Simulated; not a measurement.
# Pd4Bi7In, a composed functional: a self-consistent calculation at fixed positions

Program: an electronic-structure code (development build), plane waves with its own PAW datasets. The cell is a crystal's, with a point defect. It was generated, and needn't be a real material.

## Input

Lengths are in Å, energies in eV and positions fractional. Keys for the starting density, mixing and convergence are left out.

```yaml
crystal:
  lattice:
    - [-6.961091, -0.019059, 5.32527]
    - [3.507725, -3.530931, 2.710181]
    - [3.501131, 3.498682, 2.676954]
  atoms:
    - { symbol: Pd, position: [0.123262, 0.138634, 0.133403] }
    - { symbol: Pd, position: [0.622524, 0.627729, 0.611181] }
    - { symbol: Pd, position: [0.378241, 0.352985, 0.379267] }
    - { symbol: Pd, position: [0.871412, 0.878595, 0.878701] }
    - { symbol: Bi, position: [0.413267, 0.939766, 0.243621] }
    - { symbol: Bi, position: [0.927275, 0.426026, 0.770674] }
    - { symbol: Bi, position: [0.328698, 0.481261, 0.837024] }
    - { symbol: Bi, position: [0.83638, 0.006183, 0.328435] }
    - { symbol: Bi, position: [0.080244, 0.56747, 0.251109] }
    - { symbol: In, position: [0.577903, 0.087793, 0.735814] }
    - { symbol: Bi, position: [0.160566, 0.995199, 0.667901] }
    - { symbol: Bi, position: [0.654242, 0.489513, 0.175016] }
kpoints:
  mp_grid: { grid: [2, 4, 4], shift: [0.0, 0.0, 0.5] }
magnetization:
  spin_polarized: false
scf:
  occupations: { method: fermi_dirac }
  lower_state_search: "off"
hamiltonian:
  pseudopotentials: { kind: paw }
  xc: { exchange: r2scan, correlation: pbesol }
basis:
  ecutwfc: 500
```

## Result

- Free energy: -120578.0160 eV per cell, -10048.1680 eV per atom (its zero depends on the PAW datasets)
- Energy extrapolated to zero smearing: -120577.9443 eV per cell
- Valence electrons: 190
- k-points at the start of the run: 16
- Spin: not polarised

Electrons near each atom are the smooth valence density's integral over a sphere (radii in Å: Pd 1.40, Bi 1.40, In 1.40). The spheres may overlap, only waves up to 11 Å⁻¹ are summed, and the values aren't ionic charges.

| Atom | Electrons |
|---|---|
| Pd 1 | 17.56 |
| Pd 2 | 17.42 |
| Pd 3 | 17.56 |
| Pd 4 | 17.43 |
| Bi 5 | 12.90 |
| Bi 6 | 12.91 |
| Bi 7 | 12.89 |
| Bi 8 | 12.89 |
| Bi 9 | 12.90 |
| In 10 | 11.44 |
| Bi 11 | 12.89 |
| Bi 12 | 12.88 |

Long-wave Fourier components of the smooth valence density, as its integral over the cell times exp(-iG·r), in electrons:

| h k l | d, Å | Re | Im |
|---|---|---|---|
| 1 0 0 | 8.464 | 1.50 | -2.15 |
| 0 1 0 | 5.450 | -0.22 | -6.30 |
| 0 0 1 | 5.404 | -0.48 | -3.49 |
| 1 -1 0 | 4.959 | 39.9 | -1.60 |
| 1 0 -1 | 4.950 | 38.1 | -2.25 |
| 1 -1 -1 | 4.284 | -0.58 | 2.95 |
| 1 1 0 | 4.280 | -4.64 | 1.43 |
| 0 1 1 | 4.269 | -6.10 | -1.98 |
| 1 0 1 | 4.241 | 4.17 | 1.20 |
| 2 0 0 | 4.232 | 3.93 | -0.42 |
| 2 0 -1 | 3.644 | 0.33 | 4.26 |
| 2 -1 0 | 3.638 | -3.85 | 6.65 |
| 0 1 -1 | 3.515 | 17.5 | 0.32 |
| 2 -1 -1 | 3.492 | 11.7 | -0.14 |

This state isn't known to be the ground state.
